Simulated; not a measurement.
# Hg2Pr2Ag2Se6, r2SCAN: a self-consistent calculation at fixed positions

Program: an electronic-structure code (development build), plane waves with its own PAW datasets. The cell is a known structure type with other elements put in, at an estimated volume. It was generated, and needn't be a real material.

## Input

Lengths are in Å, energies in eV and positions fractional. Keys for the starting density, mixing and convergence are left out.

```yaml
crystal:
  lattice:
    - [4.060031, 0.0, 0.0]
    - [2.030016, -7.364878, 0.0]
    - [0.0, 0.0, -10.52215]
  atoms:
    - { symbol: Hg, position: [0.45597, 0.08806, 0.75] }
    - { symbol: Hg, position: [0.54403, 0.91194, 0.25] }
    - { symbol: Pr, position: [0.0, 0.0, 0.0] }
    - { symbol: Pr, position: [0.0, 0.0, 0.5] }
    - { symbol: Ag, position: [0.74318, 0.51364, 0.75] }
    - { symbol: Ag, position: [0.25682, 0.48636, 0.25] }
    - { symbol: Se, position: [0.37525, 0.2495, 0.95087] }
    - { symbol: Se, position: [0.62475, 0.7505, 0.45087] }
    - { symbol: Se, position: [0.62475, 0.7505, 0.04913] }
    - { symbol: Se, position: [0.37525, 0.2495, 0.54913] }
    - { symbol: Se, position: [0.0619, 0.8762, 0.75] }
    - { symbol: Se, position: [0.9381, 0.1238, 0.25] }
kpoints:
  mp_grid: { grid: [5, 3, 2], shift: [0.5, 0.5, 0.5] }
magnetization:
  spin_polarized: false
scf:
  occupations: { method: fermi_dirac, width: 0.0348 }
  lower_state_search: standard
hamiltonian:
  pseudopotentials: { kind: paw }
  xc: r2scan
basis:
  ecutwfc: 500
```

## Result

- Free energy: -89634.0407 eV per cell, -7469.5034 eV per atom (its zero depends on the PAW datasets)
- Energy extrapolated to zero smearing: -89633.9886 eV per cell
- Valence electrons: 200
- k-points at the start of the run: 8
- Spin: not polarised

Electrons near each atom are the smooth valence density's integral over a sphere (radii in Å: Hg 1.40, Pr 1.40, Ag 1.40, Se 1.40). The spheres may overlap, only waves up to 11 Å⁻¹ are summed, and the values aren't ionic charges.

| Atom | Electrons |
|---|---|
| Hg 1 | 18.93 |
| Hg 2 | 18.93 |
| Pr 3 | 10.55 |
| Pr 4 | 10.55 |
| Ag 5 | 17.72 |
| Ag 6 | 17.72 |
| Se 7 | 15.21 |
| Se 8 | 15.21 |
| Se 9 | 15.21 |
| Se 10 | 15.21 |
| Se 11 | 15.25 |
| Se 12 | 15.25 |

Long-wave Fourier components of the smooth valence density, as its integral over the cell times exp(-iG·r), in electrons:

| h k l | d, Å | Re | Im |
|---|---|---|---|
| 0 1 0 | 7.365 | 39.4 | 0.00 |
| 0 1 1 | 6.034 | 12.8 | 0.00 |
| 0 1 -1 | 6.034 | -12.8 | 0.00 |
| 0 0 2 | 5.261 | -29.7 | 0.00 |
| 0 1 2 | 4.281 | 1.97 | 0.00 |
| 0 1 -2 | 4.281 | 1.97 | 0.00 |
| 1 0 0 | 3.914 | -27.1 | 0.00 |
| 1 1 0 | 3.914 | -27.1 | 0.00 |
| 0 2 0 | 3.682 | 6.86 | 0.00 |
| 1 0 1 | 3.668 | -0.87 | 0.00 |
| 1 0 -1 | 3.668 | 0.87 | 0.00 |
| 1 1 1 | 3.668 | 0.87 | 0.00 |
| 1 1 -1 | 3.668 | -0.87 | 0.00 |
| 0 2 1 | 3.476 | 5.83 | 0.00 |

This state isn't known to be the ground state.
